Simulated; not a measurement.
# Sn4Pd4Ce4, PBE: a self-consistent calculation at fixed positions

Program: an electronic-structure code (development build), plane waves with its own PAW datasets. The cell is strained, with displaced atoms. It was generated, and needn't be a real material.

## Input

Lengths are in Å, energies in eV and positions fractional. Keys for the starting density, mixing and convergence are left out.

```yaml
crystal:
  lattice:
    - [7.582097, -0.038312, -0.030513]
    - [-0.023904, 4.736551, 0.018537]
    - [-0.032306, 0.031455, 7.983345]
  atoms:
    - { symbol: Sn, position: [0.331118, 0.213552, 0.389739] }
    - { symbol: Sn, position: [0.210832, 0.675485, 0.909767] }
    - { symbol: Sn, position: [0.813186, 0.274919, 0.113251] }
    - { symbol: Sn, position: [0.66398, 0.768739, 0.568959] }
    - { symbol: Pd, position: [0.228869, 0.284417, 0.104934] }
    - { symbol: Pd, position: [0.315922, 0.743727, 0.573471] }
    - { symbol: Pd, position: [0.697416, 0.212814, 0.414492] }
    - { symbol: Pd, position: [0.802144, 0.75924, 0.923822] }
    - { symbol: Ce, position: [0.023548, 0.237128, 0.679405] }
    - { symbol: Ce, position: [0.468104, 0.762654, 0.192233] }
    - { symbol: Ce, position: [0.514714, 0.220107, 0.834767] }
    - { symbol: Ce, position: [0.998458, 0.795832, 0.266217] }
kpoints:
  mp_grid: { grid: [3, 4, 3], shift: [0.0, 0.0, 0.5] }
magnetization:
  spin_polarized: false
scf:
  occupations: { method: cold, width: 0.2718 }
  lower_state_search: "off"
hamiltonian:
  pseudopotentials: { kind: paw }
  xc: pbe
basis:
  ecutwfc: 420
```

## Result

- Free energy: -78297.3264 eV per cell, -6524.7772 eV per atom (its zero depends on the PAW datasets)
- Energy extrapolated to zero smearing: -78297.2308 eV per cell
- Valence electrons: 176
- k-points at the start of the run: 19
- Spin: not polarised

Electrons near each atom are the smooth valence density's integral over a sphere (radii in Å: Sn 1.40, Pd 1.40, Ce 1.40). The spheres may overlap, only waves up to 11 Å⁻¹ are summed, and the values aren't ionic charges.

| Atom | Electrons |
|---|---|
| Sn 1 | 12.58 |
| Sn 2 | 12.53 |
| Sn 3 | 12.47 |
| Sn 4 | 12.42 |
| Pd 5 | 17.58 |
| Pd 6 | 17.32 |
| Pd 7 | 17.45 |
| Pd 8 | 17.22 |
| Ce 9 | 9.23 |
| Ce 10 | 9.42 |
| Ce 11 | 9.30 |
| Ce 12 | 9.35 |

Long-wave Fourier components of the smooth valence density, as its integral over the cell times exp(-iG·r), in electrons:

| h k l | d, Å | Re | Im |
|---|---|---|---|
| 0 0 1 | 7.983 | 1.19 | -9.69 |
| 1 0 0 | 7.582 | -9.18 | -3.49 |
| 1 0 -1 | 5.520 | 20.8 | -1.44 |
| 1 0 1 | 5.476 | 18.7 | -1.12 |
| 0 1 0 | 4.736 | 2.63 | -0.17 |
| 0 1 1 | 4.087 | -37.0 | -2.39 |
| 0 1 -1 | 4.059 | 14.0 | 3.59 |
| 1 -1 0 | 4.035 | -4.34 | 10.1 |
| 1 1 0 | 3.999 | -3.13 | 8.54 |
| 0 0 2 | 3.991 | 21.6 | -2.00 |
| 2 0 0 | 3.791 | -44.7 | 8.12 |
| 1 -1 -1 | 3.617 | 19.7 | -2.37 |
| 1 -1 1 | 3.586 | 8.57 | -4.30 |
| 1 1 1 | 3.579 | -13.8 | 9.14 |

This state isn't known to be the ground state.
